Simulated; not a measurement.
# TiO3La, PBEsol: a self-consistent calculation at fixed positions

Program: an electronic-structure code (development build), plane waves with its own PAW datasets. The cell is a known structure type with other elements put in, at an estimated volume. It was generated, and needn't be a real material.

## Input

Lengths are in Å, energies in eV and positions fractional. Keys for the starting density, mixing and convergence are left out.

```yaml
crystal:
  lattice:
    - [4.07918155, 0.0, 0.0]
    - [0.0, 4.07918155, 0.0]
    - [0.0, 0.0, 4.07918155]
  atoms:
    - { symbol: Ti, position: [0.0, 0.0, 0.0], spin: 1.0 }
    - { symbol: O, position: [0.5, 0.0, 0.0] }
    - { symbol: O, position: [0.0, 0.5, 0.0] }
    - { symbol: O, position: [0.0, 0.0, 0.5] }
    - { symbol: La, position: [0.5, 0.5, 0.5] }
kpoints:
  mp_grid: { grid: [5, 5, 5], shift: [0.0, 0.0, 0.0] }
magnetization:
  spin_polarized: true
scf:
  occupations: { method: fermi_dirac }
hamiltonian:
  pseudopotentials: { kind: paw }
  xc: pbesol
basis:
  ecutwfc: 420
```

## Result

- Free energy: -10325.9337 eV per cell, -2065.1867 eV per atom (its zero depends on the PAW datasets)
- Energy extrapolated to zero smearing: -10325.8787 eV per cell
- Valence electrons: 41
- k-points at the start of the run: 10
- Spin: collinear
- Total spin moment of the cell: about 0.2 μB

Electrons near each atom are the smooth valence density's integral over a sphere (radii in Å: Ti 1.40, O 0.95, La 1.40). The spheres may overlap, only waves up to 11 Å⁻¹ are summed, and the values aren't ionic charges. The spin moments are the program's own, from other spheres that don't overlap.

| Atom | Electrons | Spin moment, μB |
|---|---|---|
| Ti 1 | 11.58 | 0.09 |
| O 2 | 5.64 | 0.00 |
| O 3 | 5.64 | 0.00 |
| O 4 | 5.64 | 0.00 |
| La 5 | 8.05 | 0.02 |

Long-wave Fourier components of the smooth valence density, as its integral over the cell times exp(-iG·r), in electrons:

| h k l | d, Å | Re | Im |
|---|---|---|---|
| 0 0 1 | 4.079 | 8.01 | 0.00 |
| 0 1 0 | 4.079 | 8.01 | 0.00 |
| 1 0 0 | 4.079 | 8.01 | 0.00 |
| 0 1 1 | 2.884 | 6.36 | 0.00 |
| 0 1 -1 | 2.884 | 6.36 | 0.00 |
| 1 0 1 | 2.884 | 6.36 | 0.00 |
| 1 0 -1 | 2.884 | 6.36 | 0.00 |
| 1 1 0 | 2.884 | 6.36 | 0.00 |
| 1 -1 0 | 2.884 | 6.36 | 0.00 |
| 1 1 1 | 2.355 | -7.65 | 0.00 |
| 1 1 -1 | 2.355 | -7.65 | 0.00 |
| 1 -1 1 | 2.355 | -7.65 | 0.00 |
| 1 -1 -1 | 2.355 | -7.65 | 0.00 |
| 0 0 2 | 2.040 | 15.7 | 0.00 |

This state isn't known to be the ground state.
